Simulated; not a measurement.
# KYb2Cl7, a composed functional: a self-consistent calculation at fixed positions

Program: an electronic-structure code (development build), plane waves with its own PAW datasets. The cell is a known structure type with other elements put in, then strained and with its atoms displaced. It was generated, and needn't be a real material.

## Input

Lengths are in Å, energies in eV and positions fractional. Keys for the starting density, mixing and convergence are left out.

```yaml
crystal:
  lattice:
    - [7.507013, 0.098467, -0.116645]
    - [0.063608, 5.197552, 0.078495]
    - [-3.340408, 0.065255, 6.814776]
  atoms:
    - { symbol: K, position: [0.523537, 0.481265, 0.010449] }
    - { symbol: Yb, position: [0.176778, 0.006384, 0.310969] }
    - { symbol: Yb, position: [0.83339, 0.996316, 0.712113] }
    - { symbol: Cl, position: [0.530928, 0.013052, 0.312637] }
    - { symbol: Cl, position: [0.460307, 0.999626, 0.668415] }
    - { symbol: Cl, position: [0.165862, 0.995738, 0.939449] }
    - { symbol: Cl, position: [0.840464, 0.97444, 0.041707] }
    - { symbol: Cl, position: [0.218142, 0.529738, 0.295254] }
    - { symbol: Cl, position: [0.801044, 0.507292, 0.716161] }
    - { symbol: Cl, position: [0.998004, 0.8983, 0.49058] }
kpoints:
  mp_grid: { grid: [3, 4, 3], shift: [0.5, 0.0, 0.5] }
magnetization:
  spin_polarized: false
scf:
  occupations: { method: fermi_dirac }
  lower_state_search: "off"
hamiltonian:
  pseudopotentials: { kind: paw }
  xc: { exchange: { pbe: 0.59, slater: 0.41 }, correlation: lyp }
basis:
  ecutwfc: 420
```

## Result

- Free energy: -36252.6515 eV per cell, -3625.2652 eV per atom (its zero depends on the PAW datasets)
- Energy extrapolated to zero smearing: -36252.3824 eV per cell
- Valence electrons: 106
- k-points at the start of the run: 19
- Spin: not polarised

Electrons near each atom are the smooth valence density's integral over a sphere (radii in Å: K 1.40, Yb 1.40, Cl 1.28). The spheres may overlap, only waves up to 11 Å⁻¹ are summed, and the values aren't ionic charges.

| Atom | Electrons |
|---|---|
| K 1 | 7.76 |
| Yb 2 | 22.21 |
| Yb 3 | 22.24 |
| Cl 4 | 6.21 |
| Cl 5 | 6.25 |
| Cl 6 | 6.33 |
| Cl 7 | 6.35 |
| Cl 8 | 6.24 |
| Cl 9 | 6.24 |
| Cl 10 | 6.32 |

Long-wave Fourier components of the smooth valence density, as its integral over the cell times exp(-iG·r), in electrons:

| h k l | d, Å | Re | Im |
|---|---|---|---|
| 0 0 1 | 6.760 | -8.52 | 0.58 |
| 1 0 0 | 6.686 | 16.6 | -0.11 |
| 1 0 -1 | 6.436 | 32.5 | 1.52 |
| 0 1 0 | 5.194 | 49.6 | 4.12 |
| 0 1 1 | 4.183 | -15.0 | -1.61 |
| 1 1 0 | 4.177 | 20.4 | 2.95 |
| 0 1 -1 | 4.057 | -13.7 | -3.92 |
| 1 1 -1 | 4.053 | 23.8 | -0.46 |
| 1 -1 -1 | 4.032 | 24.9 | 1.86 |
| 1 -1 0 | 4.031 | 21.6 | -6.38 |
| 1 0 1 | 3.942 | -43.4 | 6.56 |
| 1 0 -2 | 3.788 | -34.2 | -4.73 |
| 2 0 -1 | 3.749 | 36.2 | -0.78 |
| 0 0 2 | 3.380 | -24.1 | 4.59 |

This state isn't known to be the ground state.
